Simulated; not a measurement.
# P2Hg2Ca2, r2SCAN: a self-consistent calculation at fixed positions

Program: an electronic-structure code (development build), plane waves with its own PAW datasets. The cell is a known structure type with other elements put in, at an estimated volume. It was generated, and needn't be a real material.

## Input

Lengths are in Å, energies in eV and positions fractional. Keys for the starting density, mixing and convergence are left out.

```yaml
crystal:
  lattice:
    - [4.410351, 0.0, 0.0]
    - [-2.205175, 3.819478, 0.0]
    - [0.0, 0.0, 8.176551]
  atoms:
    - { symbol: P, position: [0.3333, 0.6667, 0.75] }
    - { symbol: P, position: [0.6666, 0.3333, 0.25] }
    - { symbol: Hg, position: [0.3333, 0.6667, 0.25] }
    - { symbol: Hg, position: [0.6666, 0.3333, 0.75] }
    - { symbol: Ca, position: [0.0, 0.0, 0.0] }
    - { symbol: Ca, position: [0.0, 0.0, 0.5] }
kpoints:
  mp_grid: { grid: [5, 5, 3], shift: [0.0, 0.0, 0.5] }
magnetization:
  spin_polarized: false
scf:
  occupations: { method: fermi_dirac, width: 0.0176 }
  lower_state_search: "off"
hamiltonian:
  pseudopotentials: { kind: paw }
  xc: r2scan
basis:
  ecutwfc: 500
```

## Result

- Free energy: -32820.2792 eV per cell, -5470.0465 eV per atom (its zero depends on the PAW datasets)
- Energy extrapolated to zero smearing: -32820.2755 eV per cell
- Valence electrons: 70
- k-points at the start of the run: 18
- Spin: not polarised

Electrons near each atom are the smooth valence density's integral over a sphere (radii in Å: P 1.39, Hg 1.40, Ca 1.40). The spheres may overlap, only waves up to 11 Å⁻¹ are summed, and the values aren't ionic charges.

| Atom | Electrons |
|---|---|
| P 1 | 4.52 |
| P 2 | 4.52 |
| Hg 3 | 18.80 |
| Hg 4 | 18.80 |
| Ca 5 | 8.38 |
| Ca 6 | 8.38 |

Long-wave Fourier components of the smooth valence density, as its integral over the cell times exp(-iG·r), in electrons:

| h k l | d, Å | Re | Im |
|---|---|---|---|
| 0 0 2 | 4.088 | -22.5 | 0.00 |
| 0 1 0 | 3.820 | -4.24 | 0.00 |
| 1 0 0 | 3.820 | -4.25 | -0.01 |
| 1 -1 0 | 3.820 | -4.25 | -0.01 |
| 0 1 1 | 3.461 | 20.0 | 0.00 |
| 0 1 -1 | 3.461 | -20.0 | 0.00 |
| 1 -1 1 | 3.461 | 20.0 | 0.01 |
| 1 -1 -1 | 3.461 | -20.0 | -0.01 |
| 1 0 1 | 3.461 | -20.0 | -0.01 |
| 1 0 -1 | 3.461 | 20.0 | 0.01 |
| 0 1 2 | 2.791 | 23.6 | 0.00 |
| 0 1 -2 | 2.791 | 23.6 | 0.00 |
| 1 0 2 | 2.791 | 23.6 | 0.00 |
| 1 0 -2 | 2.791 | 23.6 | 0.00 |

This state isn't known to be the ground state.
